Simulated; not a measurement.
# NdSe, r2SCAN with spin-orbit coupling: a self-consistent calculation at fixed positions

Program: an electronic-structure code (development build), plane waves with its own PAW datasets. The cell is a crystal's, with a point defect. It was generated, and needn't be a real material.

## Input

Lengths are in Å, energies in eV and positions fractional. Keys for the starting density, mixing and convergence are left out.

```yaml
crystal:
  lattice:
    - [-0.118029, 2.78962, 2.838039]
    - [2.909971, -0.121285, 2.841295]
    - [2.915566, 2.798471, -0.12688]
  atoms:
    - { symbol: Nd, position: [0.457118, 0.525316, 0.528187], spin: 3, spin_axis: [0.72109, 0.69213, -0.03138] }
    - { symbol: Se, position: [0.972379, 0.986082, 0.017026] }
kpoints:
  mp_grid: { grid: [5, 5, 5], shift: [0.5, 0.0, 0.5] }
magnetization:
  noncollinear: true
  spin_orbit: true
scf:
  occupations: { method: fermi_dirac }
hamiltonian:
  pseudopotentials: { kind: paw_fr }
  xc: r2scan
basis:
  ecutwfc: 500
```

## Result

- Free energy: -12808.5319 eV per cell, -6404.2660 eV per atom (its zero depends on the PAW datasets)
- Energy extrapolated to zero smearing: -12808.5003 eV per cell
- Valence electrons: 30
- k-points at the start of the run: 125
- Spin: spinor wavefunctions
- Total spin moment of the cell: about (2.6, 2.5, -0.1) μB

Electrons near each atom are the smooth valence density's integral over a sphere (radii in Å: Nd 1.40, Se 1.40). The spheres may overlap, only waves up to 11 Å⁻¹ are summed, and the values aren't ionic charges. The spin moments are the program's own, under a smooth weight round each atom that overlaps its neighbours', so an atom can show some of a neighbour's spin and they needn't add up to the total.

| Atom | Electrons | Spin moment (x, y, z), μB |
|---|---|---|
| Nd 1 | 11.66 | 2.29, 2.20, -0.10 |
| Se 2 | 15.33 | -0.01, -0.01, 0.00 |

Long-wave Fourier components of the smooth valence density, as the integral over the cell of the density times exp(-iG·r), in electrons:

| h k l | d, Å | Re | Im |
|---|---|---|---|
| 0 0 1 | 3.411 | 4.25 | 0.09 |
| 0 1 0 | 3.405 | 4.24 | 2.26 |
| 1 0 0 | 3.394 | 4.30 | 0.01 |
| 1 1 1 | 3.218 | 4.12 | 2.24 |
| 0 1 1 | 2.968 | 17.1 | -2.38 |
| 1 1 0 | 2.899 | 16.7 | 3.47 |
| 1 0 1 | 2.851 | 16.7 | 1.28 |
| 1 0 -1 | 2.120 | 11.3 | 3.88 |
| 1 -1 0 | 2.098 | 11.4 | 2.20 |
| 0 1 -1 | 2.082 | 11.5 | 1.63 |
| 1 2 1 | 2.030 | 11.0 | 1.14 |
| 1 1 2 | 2.016 | 11.0 | -0.43 |
| 2 1 1 | 1.987 | 10.4 | 3.12 |
| 1 -1 -1 | 1.813 | 4.80 | -0.07 |

A later search on this cell and these settings reached a lower state, so the state above isn't the ground state. An open f shell has many self-consistent states, and a run often ends in a higher one.
